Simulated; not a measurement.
# Cs4Si2P4C, PBE with spin-orbit coupling: a self-consistent calculation at fixed positions

Program: an electronic-structure code (development build), plane waves with its own PAW datasets. The cell is a crystal's, with a point defect. It was generated, and needn't be a real material.

## Input

Lengths are in Å, energies in eV and positions fractional. Keys for the starting density, mixing and convergence are left out.

```yaml
crystal:
  lattice:
    - [0.121572, -0.00372, 6.0977]
    - [6.971471, -3.550036, 3.189684]
    - [6.939939, 3.7205, -2.912497]
  atoms:
    - { symbol: Cs, position: [0.335065, 0.998842, 0.694969] }
    - { symbol: Cs, position: [0.646116, 0.996479, 0.294219] }
    - { symbol: Cs, position: [0.162152, 0.682951, 0.014697] }
    - { symbol: Cs, position: [0.863184, 0.301239, 0.989745] }
    - { symbol: Si, position: [0.253816, 0.489865, 0.477865] }
    - { symbol: Si, position: [0.742044, 0.516175, 0.489134] }
    - { symbol: P, position: [0.341372, 0.741771, 0.447274] }
    - { symbol: P, position: [0.639774, 0.263561, 0.540494] }
    - { symbol: P, position: [0.187794, 0.427044, 0.745488] }
    - { symbol: P, position: [0.879358, 0.557367, 0.250308] }
    - { symbol: C, position: [0.691917, 0.632332, 0.586022] }
kpoints:
  mp_grid: { grid: [4, 3, 3], shift: [0.5, 0.0, 0.5] }
magnetization:
  noncollinear: true
  spin_orbit: true
scf:
  occupations: { method: cold, width: 0.0446 }
hamiltonian:
  pseudopotentials: { kind: paw_fr }
  xc: pbe
total_charge: 1
basis:
  ecutwfc: 420
```

## Result

- Free energy: -27250.0211 eV per cell, -2477.2746 eV per atom (its zero depends on the PAW datasets)
- Energy extrapolated to zero smearing: -27250.0221 eV per cell
- Valence electrons: 67
- k-points at the start of the run: 18
- Spin: spinor wavefunctions, with every site's spin moment under 0.01 μB

Electrons near each atom are the smooth valence density's integral over a sphere (radii in Å: Cs 1.40, Si 1.40, P 1.39, C 1.06). The spheres may overlap, only waves up to 11 Å⁻¹ are summed, and the values aren't ionic charges.

| Atom | Electrons |
|---|---|
| Cs 1 | 6.69 |
| Cs 2 | 6.70 |
| Cs 3 | 6.69 |
| Cs 4 | 6.70 |
| Si 5 | 3.98 |
| Si 6 | 4.73 |
| P 7 | 5.19 |
| P 8 | 4.65 |
| P 9 | 4.38 |
| P 10 | 4.65 |
| C 11 | 4.35 |

Long-wave Fourier components of the smooth valence density, as its integral over the cell times exp(-iG·r), in electrons:

| h k l | d, Å | Re | Im |
|---|---|---|---|
| 0 1 1 | 6.950 | 5.02 | -3.05 |
| 0 0 1 | 6.505 | -7.72 | 0.57 |
| 0 1 0 | 6.374 | -7.76 | 2.33 |
| 1 1 0 | 5.665 | -2.16 | -2.52 |
| 1 0 -1 | 5.501 | 3.44 | -1.39 |
| 1 1 -1 | 4.673 | -2.62 | 2.10 |
| 1 0 0 | 4.665 | -1.21 | 1.30 |
| 1 1 1 | 3.959 | 8.76 | 2.41 |
| 0 1 2 | 3.951 | -10.3 | 1.61 |
| 1 2 0 | 3.905 | -2.49 | -0.54 |
| 0 2 1 | 3.864 | -10.4 | 0.83 |
| 1 0 -2 | 3.852 | 3.08 | 0.74 |
| 1 -1 -1 | 3.792 | -9.03 | -0.79 |
| 1 2 1 | 3.761 | -3.93 | 1.47 |

This state isn't known to be the ground state.
